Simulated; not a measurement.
# NaSn, HSE06: a self-consistent calculation at fixed positions

Program: an electronic-structure code (development build), plane waves with its own PAW datasets. The cell is a known structure type with other elements put in, at an estimated volume. It was generated, and needn't be a real material.

## Input

Lengths are in Å, energies in eV and positions fractional. Keys for the starting density, mixing and convergence are left out.

```yaml
crystal:
  lattice:
    - [0.0, 2.779486, 2.779486]
    - [2.779486, 0.0, 2.779486]
    - [2.779486, 2.779486, 0.0]
  atoms:
    - { symbol: Na, position: [0.0, 0.0, 0.0] }
    - { symbol: Sn, position: [0.5, 0.5, 0.5] }
kpoints:
  mp_grid: { grid: [3, 3, 3], shift: [0, 0, 0] }
magnetization:
  spin_polarized: false
scf:
  occupations: { method: fermi_dirac, width: 0.0477 }
hamiltonian:
  pseudopotentials: { kind: paw }
  xc: hse06
basis:
  ecutwfc: 420
```

## Result

The hybrid ran on the mesh above. Its free energy and density were then corrected to a 6×6×6 mesh, by adding the change that a PBE run showed between the two meshes.

- Free energy: -7513.5858 eV per cell, -3756.7929 eV per atom (its zero depends on the PAW datasets)
- Valence electrons: 23
- k-points at the start of the run: 4
- Spin: not polarised

Electrons near each atom are the smooth valence density's integral over a sphere (radii in Å: Na 1.40, Sn 1.40). The spheres may overlap, only waves up to 11 Å⁻¹ are summed, and the values aren't ionic charges.

| Atom | Electrons |
|---|---|
| Na 1 | 8.67 |
| Sn 2 | 12.23 |

Long-wave Fourier components of the smooth valence density, as the integral over the cell of the density times exp(-iG·r), in electrons:

| h k l | d, Å | Re | Im |
|---|---|---|---|
| 0 0 1 | 3.209 | -1.76 | 0.00 |
| 0 1 0 | 3.209 | -1.76 | 0.00 |
| 1 0 0 | 3.209 | -1.76 | 0.00 |
| 1 1 1 | 3.209 | -1.76 | 0.00 |
| 0 1 1 | 2.780 | 13.9 | 0.00 |
| 1 0 1 | 2.780 | 13.9 | 0.00 |
| 1 1 0 | 2.780 | 13.9 | 0.00 |
| 0 1 -1 | 1.965 | 10.4 | 0.00 |
| 1 0 -1 | 1.965 | 10.4 | 0.00 |
| 1 1 2 | 1.965 | 10.4 | 0.00 |
| 1 2 1 | 1.965 | 10.4 | 0.00 |
| 1 -1 0 | 1.965 | 10.4 | 0.00 |
| 2 1 1 | 1.965 | 10.4 | 0.00 |
| 0 1 2 | 1.676 | 0.55 | 0.00 |

This state isn't known to be the ground state.
